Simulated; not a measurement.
# LiNLu, a composed functional: a self-consistent calculation at fixed positions

Program: an electronic-structure code (development build), plane waves with its own PAW datasets. The cell is a known structure type with other elements put in, then strained and with its atoms displaced. It was generated, and needn't be a real material.

## Input

Lengths are in Å, energies in eV and positions fractional. Keys for the starting density, mixing and convergence are left out.

```yaml
crystal:
  lattice:
    - [2.033008, 3.506132, 0.036842]
    - [-2.116562, 3.554372, 0.076725]
    - [-0.037569, 0.061764, 3.907066]
  atoms:
    - { symbol: Li, position: [0.584669, 0.633926, 0.013058] }
    - { symbol: "N", position: [0.684422, 0.637867, 0.517173] }
    - { symbol: Lu, position: [0.954787, 0.009867, 0.490608] }
kpoints:
  mp_grid: { grid: [5, 5, 5], shift: [0.5, 0.5, 0.5] }
magnetization:
  spin_polarized: false
scf:
  occupations: { method: fermi_dirac, width: 0.097 }
  lower_state_search: "off"
hamiltonian:
  pseudopotentials: { kind: paw }
  xc: { exchange: { slater: 0.74, pbe: 0.26 }, correlation: pbe }
basis:
  ecutwfc: 420
```

## Result

- Free energy: -15067.6709 eV per cell, -5022.5570 eV per atom (its zero depends on the PAW datasets)
- Energy extrapolated to zero smearing: -15067.6509 eV per cell
- Valence electrons: 33
- k-points at the start of the run: 63
- Spin: not polarised

Electrons near each atom are the smooth valence density's integral over a sphere (radii in Å: Li 1.40, N 1.02, Lu 1.40). The spheres may overlap, only waves up to 11 Å⁻¹ are summed, and the values aren't ionic charges.

| Atom | Electrons |
|---|---|
| Li 1 | 3.23 |
| N 2 | 4.70 |
| Lu 3 | 22.89 |

Long-wave Fourier components of the smooth valence density, as its integral over the cell times exp(-iG·r), in electrons:

| h k l | d, Å | Re | Im |
|---|---|---|---|
| 0 0 1 | 3.905 | -21.5 | -0.86 |
| 0 1 0 | 3.612 | 14.9 | 3.41 |
| 1 0 0 | 3.541 | 14.7 | 9.93 |
| 1 1 0 | 3.528 | 16.9 | -1.44 |
| 0 1 1 | 2.696 | -15.3 | -1.15 |
| 1 1 1 | 2.660 | -13.5 | -3.54 |
| 1 0 -1 | 2.623 | -15.4 | -5.39 |
| 1 0 1 | 2.623 | -15.4 | -7.20 |
| 0 1 -1 | 2.610 | -14.7 | 1.01 |
| 1 1 -1 | 2.578 | -13.9 | -1.39 |
| 1 -1 0 | 2.074 | 15.8 | 4.29 |
| 1 2 0 | 2.067 | 15.8 | 3.81 |
| 2 1 0 | 2.026 | 13.7 | 7.55 |
| 0 0 2 | 1.952 | 15.5 | 0.84 |

This state isn't known to be the ground state.
